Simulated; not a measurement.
# AgMgAs, PBE: a self-consistent calculation at fixed positions

Program: an electronic-structure code (development build), plane waves with its own PAW datasets. The cell matches entry 1509198 of the Crystallography Open Database, at 1.018 times its volume per atom.

## Input

Lengths are in Å, energies in eV and positions fractional. Keys for the starting density, mixing and convergence are left out.

```yaml
crystal:
  lattice:
    - [0.0, 3.139032, 3.139032]
    - [3.139032, 0.0, 3.139032]
    - [3.139032, 3.139032, 0.0]
  atoms:
    - { symbol: Ag, position: [0.25, 0.25, 0.25] }
    - { symbol: Mg, position: [0.0, 0.0, 0.0] }
    - { symbol: As, position: [0.5, 0.5, 0.5] }
kpoints:
  mp_grid: { grid: [5, 5, 5], shift: [0.0, 0.0, 0.0] }
magnetization:
  spin_polarized: false
scf:
  occupations: { method: fermi_dirac }
  lower_state_search: "off"
hamiltonian:
  pseudopotentials: { kind: paw }
  xc: pbe
basis:
  ecutwfc: 420
```

## Result

- Free energy: -14371.1072 eV per cell, -4790.3691 eV per atom (its zero depends on the PAW datasets)
- Energy extrapolated to zero smearing: -14371.0971 eV per cell
- Valence electrons: 44
- k-points at the start of the run: 10
- Spin: not polarised

Electrons near each atom are the smooth valence density's integral over a sphere (radii in Å: Ag 1.40, Mg 1.40, As 1.40). The spheres may overlap, only waves up to 11 Å⁻¹ are summed, and the values aren't ionic charges.

| Atom | Electrons |
|---|---|
| Ag 1 | 18.23 |
| Mg 2 | 8.92 |
| As 3 | 14.04 |

Long-wave Fourier components of the smooth valence density, as its integral over the cell times exp(-iG·r), in electrons:

| h k l | d, Å | Re | Im |
|---|---|---|---|
| 0 0 1 | 3.625 | -3.64 | -14.2 |
| 0 1 0 | 3.625 | -3.64 | -14.2 |
| 1 0 0 | 3.625 | -3.64 | -14.2 |
| 1 1 1 | 3.625 | -3.64 | 14.2 |
| 0 1 1 | 3.139 | 4.51 | 0.00 |
| 1 0 1 | 3.139 | 4.51 | 0.00 |
| 1 1 0 | 3.139 | 4.51 | 0.00 |
| 0 1 -1 | 2.220 | 23.4 | 0.00 |
| 1 0 -1 | 2.220 | 23.4 | 0.00 |
| 1 1 2 | 2.220 | 23.4 | 0.00 |
| 1 2 1 | 2.220 | 23.4 | 0.00 |
| 1 -1 0 | 2.220 | 23.4 | 0.00 |
| 2 1 1 | 2.220 | 23.4 | 0.00 |
| 0 1 2 | 1.893 | -1.15 | 7.64 |

This state isn't known to be the ground state.
